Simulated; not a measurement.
# CoAs, PBE: a self-consistent calculation at fixed positions

Program: an electronic-structure code (development build), plane waves with its own PAW datasets. The system is an isolated atom, molecule or cluster in a periodic box.

## Input

Lengths are in Å, energies in eV and positions fractional. Keys for the starting density, mixing and convergence are left out.

```yaml
crystal:
  lattice:
    - [7.750386, 0.0, 0.0]
    - [0.0, 8.955322, 0.0]
    - [0.0, 0.0, 10.757844]
  atoms:
    - { symbol: Co, position: [0.502206, 0.907403, 0.9751] }
    - { symbol: As, position: [0.215418, 0.82864, 0.15005] }
kpoints:
  mp_grid: { grid: [1, 1, 1], shift: [0.0, 0.0, 0.0] }
magnetization:
  spin_polarized: false
scf:
  occupations: { method: fermi_dirac }
  lower_state_search: "off"
hamiltonian:
  pseudopotentials: { kind: paw }
  xc: pbe
basis:
  ecutwfc: 420
```

## Result

- Free energy: -9973.9952 eV per cell, -4986.9976 eV per atom (its zero depends on the PAW datasets)
- Energy extrapolated to zero smearing: -9973.7236 eV per cell
- Valence electrons: 32
- k-points at the start of the run: 1
- Spin: not polarised

Electrons near each atom are the smooth valence density's integral over a sphere (radii in Å: Co 1.39, As 1.40). The spheres may overlap, only waves up to 11 Å⁻¹ are summed, and the values aren't ionic charges.

| Atom | Electrons |
|---|---|
| Co 1 | 15.75 |
| As 2 | 13.46 |

Long-wave Fourier components of the smooth valence density, as its integral over the cell times exp(-iG·r), in electrons:

| h k l | d, Å | Re | Im |
|---|---|---|---|
| 0 0 1 | 10.758 | 24.8 | -9.22 |
| 0 1 0 | 8.955 | 20.3 | 21.5 |
| 1 0 0 | 7.750 | -13.0 | -13.6 |
| 0 1 1 | 6.883 | 25.2 | 12.4 |
| 0 1 -1 | 6.883 | 8.44 | 19.0 |
| 1 0 1 | 6.288 | -24.3 | -12.3 |
| 1 0 -1 | 6.288 | -3.14 | -3.00 |
| 1 1 0 | 5.860 | -0.20 | -12.1 |
| 1 -1 0 | 5.860 | -22.8 | -0.06 |
| 0 0 2 | 5.379 | 10.5 | -7.75 |
| 1 1 1 | 5.146 | -6.82 | -22.0 |
| 1 1 -1 | 5.146 | -3.65 | 1.59 |
| 1 -1 1 | 5.146 | -26.0 | 9.30 |
| 1 -1 -1 | 5.146 | -10.1 | -2.55 |

This state isn't known to be the ground state.
